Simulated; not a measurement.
# Ca3CsSn, PBE: a self-consistent calculation at fixed positions

Program: an electronic-structure code (development build), plane waves with its own PAW datasets. The cell is a known structure type with other elements put in, at an estimated volume. It was generated, and needn't be a real material.

## Input

Lengths are in Å, energies in eV and positions fractional. Keys for the starting density, mixing and convergence are left out.

```yaml
crystal:
  lattice:
    - [3.824621, 2.208142, 3.236619]
    - [-3.824621, 2.208142, 3.236619]
    - [0.0, -4.416293, 3.236619]
  atoms:
    - { symbol: Ca, position: [0.50693, 0.99874, 0.50693] }
    - { symbol: Ca, position: [0.50693, 0.50693, 0.99874] }
    - { symbol: Ca, position: [0.99874, 0.50693, 0.50693] }
    - { symbol: Cs, position: [0.01, 0.01, 0.01] }
    - { symbol: Sn, position: [0.53943, 0.53943, 0.53943] }
kpoints:
  mp_grid: { grid: [4, 4, 4], shift: [0.5, 0.5, 0.5] }
magnetization:
  spin_polarized: false
scf:
  occupations: { method: fermi_dirac }
  lower_state_search: "off"
hamiltonian:
  pseudopotentials: { kind: paw }
  xc: pbe
basis:
  ecutwfc: 420
```

## Result

- Free energy: -17142.7577 eV per cell, -3428.5515 eV per atom (its zero depends on the PAW datasets)
- Energy extrapolated to zero smearing: -17142.6901 eV per cell
- Valence electrons: 53
- k-points at the start of the run: 10
- Spin: not polarised

Electrons near each atom are the smooth valence density's integral over a sphere (radii in Å: Ca 1.40, Cs 1.40, Sn 1.40). The spheres may overlap, only waves up to 11 Å⁻¹ are summed, and the values aren't ionic charges.

| Atom | Electrons |
|---|---|
| Ca 1 | 8.63 |
| Ca 2 | 8.63 |
| Ca 3 | 8.63 |
| Cs 4 | 6.70 |
| Sn 5 | 12.81 |

Long-wave Fourier components of the smooth valence density, as its integral over the cell times exp(-iG·r), in electrons:

| h k l | d, Å | Re | Im |
|---|---|---|---|
| 0 0 1 | 5.472 | -13.3 | 3.31 |
| 1 0 0 | 5.472 | -13.3 | 3.31 |
| 0 1 0 | 5.472 | -13.3 | 3.31 |
| 1 0 1 | 3.916 | 6.56 | -5.50 |
| 1 1 0 | 3.916 | 6.56 | -5.50 |
| 0 1 1 | 3.916 | 6.56 | -5.50 |
| 0 1 -1 | 3.825 | 7.67 | 0.00 |
| 1 0 -1 | 3.825 | 7.67 | 0.00 |
| 1 -1 0 | 3.825 | 7.67 | 0.00 |
| 1 1 1 | 3.237 | 14.6 | 3.92 |
| 1 1 -1 | 3.135 | 12.3 | 1.42 |
| 1 -1 1 | 3.135 | 12.3 | 1.42 |
| 1 -1 -1 | 3.135 | 12.3 | -1.42 |
| 0 0 2 | 2.736 | 24.5 | -4.74 |

This state isn't known to be the ground state.
